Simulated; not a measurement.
# Al2F10Mn2, r2SCAN: a self-consistent calculation at fixed positions

Program: an electronic-structure code (development build), plane waves with its own PAW datasets. The cell matches entry 1533057 of the Crystallography Open Database, at 1.026 times its volume per atom.

## Input

Lengths are in Å, energies in eV and positions fractional. Keys for the starting density, mixing and convergence are left out.

```yaml
crystal:
  lattice:
    - [-9.623494, 0.0, 0.0]
    - [0.0, 0.0, 3.611332]
    - [0.0, 4.968104, 1.805666]
  atoms:
    - { symbol: Al, position: [0.75, 0.818, 0.408] }
    - { symbol: Al, position: [0.25, 0.226, 0.592] }
    - { symbol: F, position: [0.885, 0.721, 0.658] }
    - { symbol: F, position: [0.115, 0.379, 0.342] }
    - { symbol: F, position: [0.615, 0.721, 0.658] }
    - { symbol: F, position: [0.385, 0.379, 0.342] }
    - { symbol: F, position: [0.75, 0.286, 0.392] }
    - { symbol: F, position: [0.25, 0.678, 0.608] }
    - { symbol: F, position: [0.888, 0.938, 0.124] }
    - { symbol: F, position: [0.112, 0.062, 0.876] }
    - { symbol: F, position: [0.612, 0.938, 0.124] }
    - { symbol: F, position: [0.388, 0.062, 0.876] }
    - { symbol: Mn, position: [0.0, 0.499, 0.0] }
    - { symbol: Mn, position: [0.5, 0.499, 0.0] }
kpoints:
  mp_grid: { grid: [2, 5, 4], shift: [0.5, 0.5, 0.5] }
magnetization:
  spin_polarized: false
scf:
  occupations: { method: fermi_dirac }
  lower_state_search: "off"
hamiltonian:
  pseudopotentials: { kind: paw }
  xc: r2scan
basis:
  ecutwfc: 500
```

## Result

- Free energy: -16996.1934 eV per cell, -1214.0138 eV per atom (its zero depends on the PAW datasets)
- Energy extrapolated to zero smearing: -16995.9701 eV per cell
- Valence electrons: 106
- k-points at the start of the run: 10
- Spin: not polarised

Electrons near each atom are the smooth valence density's integral over a sphere (radii in Å: Al 1.40, F 0.96, Mn 1.40). The spheres may overlap, only waves up to 11 Å⁻¹ are summed, and the values aren't ionic charges.

| Atom | Electrons |
|---|---|
| Al 1 | 4.31 |
| Al 2 | 4.31 |
| F 3 | 6.79 |
| F 4 | 6.79 |
| F 5 | 6.79 |
| F 6 | 6.79 |
| F 7 | 6.86 |
| F 8 | 6.86 |
| F 9 | 6.75 |
| F 10 | 6.75 |
| F 11 | 6.75 |
| F 12 | 6.75 |
| Mn 13 | 14.08 |
| Mn 14 | 14.08 |

Long-wave Fourier components of the smooth valence density, as the integral over the cell of the density times exp(-iG·r), in electrons:

| h k l | d, Å | Re | Im |
|---|---|---|---|
| 0 0 1 | 4.968 | 17.1 | 0.00 |
| 2 0 0 | 4.812 | 17.1 | 0.00 |
| 1 0 1 | 4.415 | 6.46 | 0.00 |
| 1 0 -1 | 4.415 | -6.46 | 0.00 |
| 2 0 1 | 3.456 | 33.2 | 0.00 |
| 2 0 -1 | 3.456 | 33.2 | 0.00 |
| 0 1 0 | 3.394 | -14.5 | 2.79 |
| 0 1 1 | 3.394 | -14.5 | 2.79 |
| 1 1 0 | 3.201 | -8.35 | 5.53 |
| 1 1 1 | 3.201 | 8.35 | -5.53 |
| 1 -1 0 | 3.201 | 8.35 | 5.53 |
| 1 -1 -1 | 3.201 | -8.35 | -5.53 |
| 2 1 0 | 2.773 | -14.4 | 0.68 |
| 2 1 1 | 2.773 | -14.4 | 0.68 |

This state isn't known to be the ground state. Spin polarisation was switched off, and a magnetic state may lie much lower.
